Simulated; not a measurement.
# O4Bi2KNa, LC-ωPBE: a self-consistent calculation at fixed positions

Program: an electronic-structure code (development build), plane waves with its own PAW datasets. The cell is a crystal's, with a point defect. It was generated, and needn't be a real material.

## Input

Lengths are in Å, energies in eV and positions fractional. Keys for the starting density, mixing and convergence are left out.

```yaml
crystal:
  lattice:
    - [3.762349, 3.814614, 0.001121]
    - [3.764085, -3.816334, 0.015666]
    - [3.275562, 0.008269, -4.737065]
  atoms:
    - { symbol: O, position: [0.533858, 0.884318, 0.730197] }
    - { symbol: O, position: [0.096877, 0.474166, 0.781326] }
    - { symbol: O, position: [0.465858, 0.095512, 0.254112] }
    - { symbol: O, position: [0.924196, 0.537376, 0.224584] }
    - { symbol: Bi, position: [0.135763, 0.855893, 0.771013] }
    - { symbol: Bi, position: [0.862909, 0.159443, 0.242255] }
    - { symbol: K, position: [0.637347, 0.378674, 0.73906] }
    - { symbol: Na, position: [0.381762, 0.603799, 0.251828] }
kpoints:
  mp_grid: { grid: [2, 2, 2], shift: [0, 0, 0] }
magnetization:
  spin_polarized: false
scf:
  occupations: { method: fermi_dirac, width: 0.0835 }
hamiltonian:
  pseudopotentials: { kind: paw }
  xc: lc_wpbe
basis:
  ecutwfc: 420
```

## Result

The hybrid ran on the mesh above. Its free energy and density were then corrected to a 4×4×4 mesh, by adding the change that a PBE run showed between the two meshes.

- Free energy: -30071.3892 eV per cell, -3758.9236 eV per atom (its zero depends on the PAW datasets)
- Valence electrons: 72
- k-points at the start of the run: 8
- Spin: not polarised

Electrons near each atom are the smooth valence density's integral over a sphere (radii in Å: O 0.95, Bi 1.40, K 1.40, Na 1.40). The spheres may overlap, only waves up to 11 Å⁻¹ are summed, and the values aren't ionic charges.

| Atom | Electrons |
|---|---|
| O 1 | 5.69 |
| O 2 | 5.73 |
| O 3 | 5.64 |
| O 4 | 5.75 |
| Bi 5 | 12.92 |
| Bi 6 | 12.90 |
| K 7 | 7.96 |
| Na 8 | 8.23 |

Long-wave Fourier components of the smooth valence density, as its integral over the cell times exp(-iG·r), in electrons:

| h k l | d, Å | Re | Im |
|---|---|---|---|
| 0 1 0 | 4.818 | -0.30 | 0.23 |
| 1 0 0 | 4.806 | 3.00 | -0.55 |
| 0 0 1 | 4.744 | 2.56 | -0.96 |
| 1 0 1 | 4.519 | 13.1 | -0.40 |
| 0 1 1 | 4.510 | -13.6 | 2.01 |
| 1 -1 0 | 3.816 | -17.7 | 1.49 |
| 1 1 1 | 3.743 | 0.74 | 0.10 |
| 1 1 0 | 3.100 | 10.7 | -0.26 |
| 1 -1 1 | 2.979 | 12.5 | -0.55 |
| 1 -1 -1 | 2.968 | -14.6 | -0.62 |
| 0 1 -1 | 2.819 | 7.36 | -1.49 |
| 1 0 -1 | 2.812 | -2.50 | -2.29 |
| 1 1 2 | 2.800 | -12.1 | 1.47 |
| 0 2 1 | 2.672 | -33.9 | -1.07 |

This state isn't known to be the ground state.
